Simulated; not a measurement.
# Te4In4Br4, a composed functional: a self-consistent calculation at fixed positions

Program: an electronic-structure code (development build), plane waves with its own PAW datasets. The cell is a slab in vacuum. It was generated, and needn't be a real material.

## Input

Lengths are in Å, energies in eV and positions fractional. Keys for the starting density, mixing and convergence are left out.

```yaml
crystal:
  lattice:
    - [7.076185, 0.0, 0.0]
    - [-3.220015, 10.808525, 0.0]
    - [0.0, 0.0, 16.796121]
  atoms:
    - { symbol: Te, position: [0.155247, 0.030745, 0.108733] }
    - { symbol: Te, position: [0.164606, 0.588229, 0.14636] }
    - { symbol: Te, position: [0.708307, 0.216976, 0.061343] }
    - { symbol: Te, position: [0.696316, 0.659937, 0.020386] }
    - { symbol: In, position: [0.099959, 0.771756, 0.048786] }
    - { symbol: In, position: [0.131462, 0.68118, 0.303242] }
    - { symbol: In, position: [0.769606, 0.460989, 0.105761] }
    - { symbol: In, position: [0.539399, 0.093791, 0.18498] }
    - { symbol: Br, position: [0.071661, 0.295458, 0.245622] }
    - { symbol: Br, position: [0.057436, 0.877937, 0.306179] }
    - { symbol: Br, position: [0.605035, 0.474223, 0.247977] }
    - { symbol: Br, position: [0.592706, 0.886719, 0.178241] }
kpoints:
  mp_grid: { grid: [3, 2, 1], shift: [0.0, 0.0, 0.0] }
magnetization:
  spin_polarized: false
scf:
  occupations: { method: fermi_dirac }
  lower_state_search: "off"
hamiltonian:
  pseudopotentials: { kind: paw }
  xc: { exchange: { rpbe: 0.39, b88: 0.61 }, correlation: pbesol }
basis:
  ecutwfc: 420
```

## Result

- Free energy: -61714.2314 eV per cell, -5142.8526 eV per atom (its zero depends on the PAW datasets)
- Energy extrapolated to zero smearing: -61714.0838 eV per cell
- Valence electrons: 144
- k-points at the start of the run: 4
- Spin: not polarised

Electrons near each atom are the smooth valence density's integral over a sphere (radii in Å: Te 1.40, In 1.40, Br 1.40). The spheres may overlap, only waves up to 11 Å⁻¹ are summed, and the values aren't ionic charges.

| Atom | Electrons |
|---|---|
| Te 1 | 13.95 |
| Te 2 | 14.08 |
| Te 3 | 14.11 |
| Te 4 | 14.06 |
| In 5 | 11.36 |
| In 6 | 11.37 |
| In 7 | 11.40 |
| In 8 | 11.42 |
| Br 9 | 5.92 |
| Br 10 | 6.08 |
| Br 11 | 6.01 |
| Br 12 | 6.07 |

Long-wave Fourier components of the smooth valence density, as the integral over the cell of the density times exp(-iG·r), in electrons:

| h k l | d, Å | Re | Im |
|---|---|---|---|
| 0 0 1 | 16.796 | 75.5 | -91.8 |
| 0 1 0 | 10.809 | -6.93 | 17.9 |
| 0 1 1 | 9.089 | 4.10 | 7.02 |
| 0 1 -1 | 9.089 | -10.2 | 1.99 |
| 0 0 2 | 8.398 | -2.29 | -63.7 |
| 1 0 0 | 6.782 | 15.5 | 4.50 |
| 1 -1 0 | 6.665 | -27.2 | -33.2 |
| 0 1 2 | 6.632 | -10.7 | 2.31 |
| 0 1 -2 | 6.632 | 7.38 | 7.64 |
| 1 0 1 | 6.288 | -7.04 | 6.62 |
| 1 0 -1 | 6.288 | 9.87 | 28.6 |
| 1 -1 1 | 6.195 | -25.4 | 3.57 |
| 1 -1 -1 | 6.195 | 6.57 | -45.6 |
| 0 0 3 | 5.599 | -1.05 | -28.4 |

This state isn't known to be the ground state.
